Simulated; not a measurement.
# Hg4Tb4, PBE: a self-consistent calculation at fixed positions

Program: an electronic-structure code (development build), plane waves with its own PAW datasets. The cell is strained, with displaced atoms. It was generated, and needn't be a real material.

## Input

Lengths are in Å, energies in eV and positions fractional. Keys for the starting density, mixing and convergence are left out.

```yaml
crystal:
  lattice:
    - [3.75608, 3.691313, -3.596457]
    - [-3.72838, 3.779676, 3.712522]
    - [3.807453, 0.071883, 3.719712]
  atoms:
    - { symbol: Hg, position: [0.023202, 0.95836, 0.074284] }
    - { symbol: Hg, position: [0.436037, 0.505781, 0.990958] }
    - { symbol: Hg, position: [0.684371, 0.244312, 0.537832] }
    - { symbol: Hg, position: [0.283109, 0.872844, 0.418163] }
    - { symbol: Tb, position: [0.269206, 0.270474, 0.556446], spin: 6.0 }
    - { symbol: Tb, position: [0.753755, 0.736735, 0.430452], spin: 6.0 }
    - { symbol: Tb, position: [0.563423, 0.012846, 0.020223], spin: 6.0 }
    - { symbol: Tb, position: [0.012708, 0.44272, 0.014259], spin: 6.0 }
kpoints:
  mp_grid: { grid: [3, 3, 4], shift: [0.5, 0.0, 0.5] }
magnetization:
  spin_polarized: true
scf:
  occupations: { method: gaussian, width: 0.0213 }
hamiltonian:
  pseudopotentials: { kind: paw }
  xc: pbe
basis:
  ecutwfc: 420
```

## Result

- Free energy: -95028.7004 eV per cell, -11878.5876 eV per atom (its zero depends on the PAW datasets)
- Energy extrapolated to zero smearing: -95028.6987 eV per cell
- Valence electrons: 156
- k-points at the start of the run: 18
- Spin: collinear
- Total spin moment of the cell: about 23.6 μB

Electrons near each atom are the smooth valence density's integral over a sphere (radii in Å: Hg 1.40, Tb 1.40). The spheres may overlap, only waves up to 11 Å⁻¹ are summed, and the values aren't ionic charges. The spin moments are the program's own, from other spheres that don't overlap.

| Atom | Electrons | Spin moment, μB |
|---|---|---|
| Hg 1 | 18.82 | 0.00 |
| Hg 2 | 18.80 | 0.00 |
| Hg 3 | 18.79 | 0.00 |
| Hg 4 | 18.83 | 0.00 |
| Tb 5 | 16.91 | 5.77 |
| Tb 6 | 16.82 | 5.72 |
| Tb 7 | 16.86 | 5.75 |
| Tb 8 | 16.84 | 5.73 |

Long-wave Fourier components of the smooth valence density, as its integral over the cell times exp(-iG·r), in electrons:

| h k l | d, Å | Re | Im |
|---|---|---|---|
| 0 1 0 | 6.128 | 9.92 | -6.84 |
| 1 0 0 | 6.028 | -9.87 | -5.40 |
| 0 0 1 | 5.320 | 3.14 | -15.6 |
| 1 -1 0 | 5.229 | 3.02 | -4.81 |
| 1 0 1 | 4.062 | 10.7 | -11.7 |
| 0 1 1 | 4.034 | 12.5 | -9.58 |
| 0 1 -1 | 4.000 | -29.0 | 17.0 |
| 1 0 -1 | 3.920 | 10.3 | 3.84 |
| 1 -1 1 | 3.774 | -5.13 | 23.6 |
| 1 1 0 | 3.734 | -1.45 | 6.17 |
| 1 -1 -1 | 3.685 | 5.08 | 24.6 |
| 1 -2 0 | 3.180 | -16.9 | -29.1 |
| 2 -1 0 | 3.138 | 6.02 | -15.3 |
| 1 1 1 | 3.096 | -1.51 | 7.48 |

This state isn't known to be the ground state. An open f shell has many self-consistent states, and a run often ends in a higher one.
